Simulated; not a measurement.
# GeBaAg2Se4, PBE: a self-consistent calculation at fixed positions

Program: an electronic-structure code (development build), plane waves with its own PAW datasets. The cell is a slab in vacuum. It was generated, and needn't be a real material.

## Input

Lengths are in Å, energies in eV and positions fractional. Keys for the starting density, mixing and convergence are left out.

```yaml
crystal:
  lattice:
    - [6.441795, 0.0, 0.0]
    - [0.233422, 10.075573, 0.0]
    - [0.0, 0.0, 18.22287798]
  atoms:
    - { symbol: Ge, position: [0.743305, 0.197296, 0.5170965] }
    - { symbol: Ba, position: [0.75431, 0.693027, 0.51601966] }
    - { symbol: Ag, position: [0.221349, 0.942004, 0.53355337] }
    - { symbol: Ag, position: [0.287809, 0.436489, 0.5059915] }
    - { symbol: Se, position: [0.887678, 0.382357, 0.46766781] }
    - { symbol: Se, position: [0.888927, 0.999163, 0.46644663] }
    - { symbol: Se, position: [0.386675, 0.194391, 0.50769241] }
    - { symbol: Se, position: [0.254115, 0.685112, 0.47071327] }
kpoints:
  mp_grid: { grid: [3, 2, 1], shift: [0.5, 0.5, 0.0] }
magnetization:
  spin_polarized: false
scf:
  occupations: { method: fermi_dirac }
  lower_state_search: "off"
hamiltonian:
  pseudopotentials: { kind: paw }
  xc: pbe
efield:
  axis: 3
  dipole_correction: true
basis:
  ecutwfc: 420
```

## Result

- Free energy: -47304.3541 eV per cell, -5913.0443 eV per atom (its zero depends on the PAW datasets)
- Energy extrapolated to zero smearing: -47304.3237 eV per cell
- Valence electrons: 126
- k-points at the start of the run: 3
- Spin: not polarised

Electrons near each atom are the smooth valence density's integral over a sphere (radii in Å: Ge 1.40, Ba 1.40, Ag 1.40, Se 1.40). The spheres may overlap, only waves up to 11 Å⁻¹ are summed, and the values aren't ionic charges.

| Atom | Electrons |
|---|---|
| Ge 1 | 13.02 |
| Ba 2 | 7.30 |
| Ag 3 | 17.93 |
| Ag 4 | 18.02 |
| Se 5 | 15.00 |
| Se 6 | 15.00 |
| Se 7 | 15.01 |
| Se 8 | 14.92 |

Long-wave Fourier components of the smooth valence density, as its integral over the cell times exp(-iG·r), in electrons:

| h k l | d, Å | Re | Im |
|---|---|---|---|
| 0 0 1 | 18.223 | -123 | -1.71 |
| 0 1 0 | 10.076 | 4.71 | -15.8 |
| 0 0 2 | 9.111 | 113 | 3.16 |
| 0 1 1 | 8.818 | -3.57 | 19.3 |
| 0 1 -1 | 8.818 | -5.05 | 12.3 |
| 0 1 2 | 6.758 | 1.69 | -22.5 |
| 0 1 -2 | 6.758 | 4.70 | -9.21 |
| 1 0 0 | 6.440 | 9.52 | -19.3 |
| 0 0 3 | 6.074 | -99.5 | -4.16 |
| 1 0 1 | 6.072 | -5.12 | 14.4 |
| 1 0 -1 | 6.072 | -12.7 | 23.5 |
| 1 1 0 | 5.484 | 20.9 | 11.8 |
| 1 -1 0 | 5.370 | -9.85 | 0.30 |
| 1 0 2 | 5.259 | 0.03 | -9.53 |

This state isn't known to be the ground state.
